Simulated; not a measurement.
# Pd7Ge4Zn3, r2SCAN: a self-consistent calculation at fixed positions

Program: an electronic-structure code (development build), plane waves with its own PAW datasets. The cell is a known structure type with other elements put in, at an estimated volume. It was generated, and needn't be a real material.

## Input

Lengths are in Å, energies in eV and positions fractional. Keys for the starting density, mixing and convergence are left out.

```yaml
crystal:
  lattice:
    - [5.776781, 3.335223, 1.753094]
    - [-5.776781, 3.335223, 1.753094]
    - [0.0, -6.670457, 1.753094]
  atoms:
    - { symbol: Pd, position: [0.54, 0.54, 0.54] }
    - { symbol: Ge, position: [0.467, 0.648, 0.879] }
    - { symbol: Ge, position: [0.879, 0.467, 0.648] }
    - { symbol: Ge, position: [0.648, 0.879, 0.467] }
    - { symbol: Ge, position: [0.056, 0.056, 0.056] }
    - { symbol: Pd, position: [0.851, 0.592, 0.028] }
    - { symbol: Pd, position: [0.028, 0.851, 0.592] }
    - { symbol: Pd, position: [0.592, 0.028, 0.851] }
    - { symbol: Zn, position: [0.539, 0.371, 0.097] }
    - { symbol: Zn, position: [0.097, 0.539, 0.371] }
    - { symbol: Zn, position: [0.371, 0.097, 0.539] }
    - { symbol: Pd, position: [0.136, 0.383, 0.974] }
    - { symbol: Pd, position: [0.974, 0.136, 0.383] }
    - { symbol: Pd, position: [0.383, 0.974, 0.136] }
kpoints:
  mp_grid: { grid: [4, 4, 4], shift: [0.5, 0.5, 0.5] }
magnetization:
  spin_polarized: false
scf:
  occupations: { method: methfessel_paxton, width: 0.038 }
  lower_state_search: "off"
hamiltonian:
  pseudopotentials: { kind: paw }
  xc: r2scan
basis:
  ecutwfc: 500
```

## Result

- Free energy: -76093.6570 eV per cell, -5435.2612 eV per atom (its zero depends on the PAW datasets)
- Energy extrapolated to zero smearing: -76093.6570 eV per cell
- Valence electrons: 218
- k-points at the start of the run: 12
- Spin: not polarised

Electrons near each atom are the smooth valence density's integral over a sphere (radii in Å: Pd 1.40, Ge 1.40, Zn 1.40). The spheres may overlap, only waves up to 11 Å⁻¹ are summed, and the values aren't ionic charges.

| Atom | Electrons |
|---|---|
| Pd 1 | 17.59 |
| Ge 2 | 13.13 |
| Ge 3 | 13.13 |
| Ge 4 | 13.13 |
| Ge 5 | 13.28 |
| Pd 6 | 17.53 |
| Pd 7 | 17.53 |
| Pd 8 | 17.53 |
| Zn 9 | 11.51 |
| Zn 10 | 11.51 |
| Zn 11 | 11.51 |
| Pd 12 | 17.49 |
| Pd 13 | 17.49 |
| Pd 14 | 17.49 |

Long-wave Fourier components of the smooth valence density, as its integral over the cell times exp(-iG·r), in electrons:

| h k l | d, Å | Re | Im |
|---|---|---|---|
| 0 1 -1 | 5.777 | 4.82 | -2.18 |
| 1 0 -1 | 5.777 | 4.82 | 2.18 |
| 1 -1 0 | 5.777 | 4.82 | -2.18 |
| 0 0 1 | 4.655 | 2.54 | 2.73 |
| 0 1 0 | 4.655 | 2.54 | 2.73 |
| 1 0 0 | 4.655 | 2.54 | 2.73 |
| 1 -1 1 | 3.625 | -9.55 | -4.21 |
| 1 -1 -1 | 3.625 | -9.55 | 4.21 |
| 1 1 -1 | 3.625 | -9.55 | -4.21 |
| 1 1 -2 | 3.335 | 5.48 | 1.42 |
| 1 -2 1 | 3.335 | 5.48 | 1.42 |
| 2 -1 -1 | 3.335 | 5.48 | -1.42 |
| 0 1 -2 | 3.070 | -11.8 | 1.25 |
| 1 0 -2 | 3.070 | 8.04 | 0.95 |

This state isn't known to be the ground state.
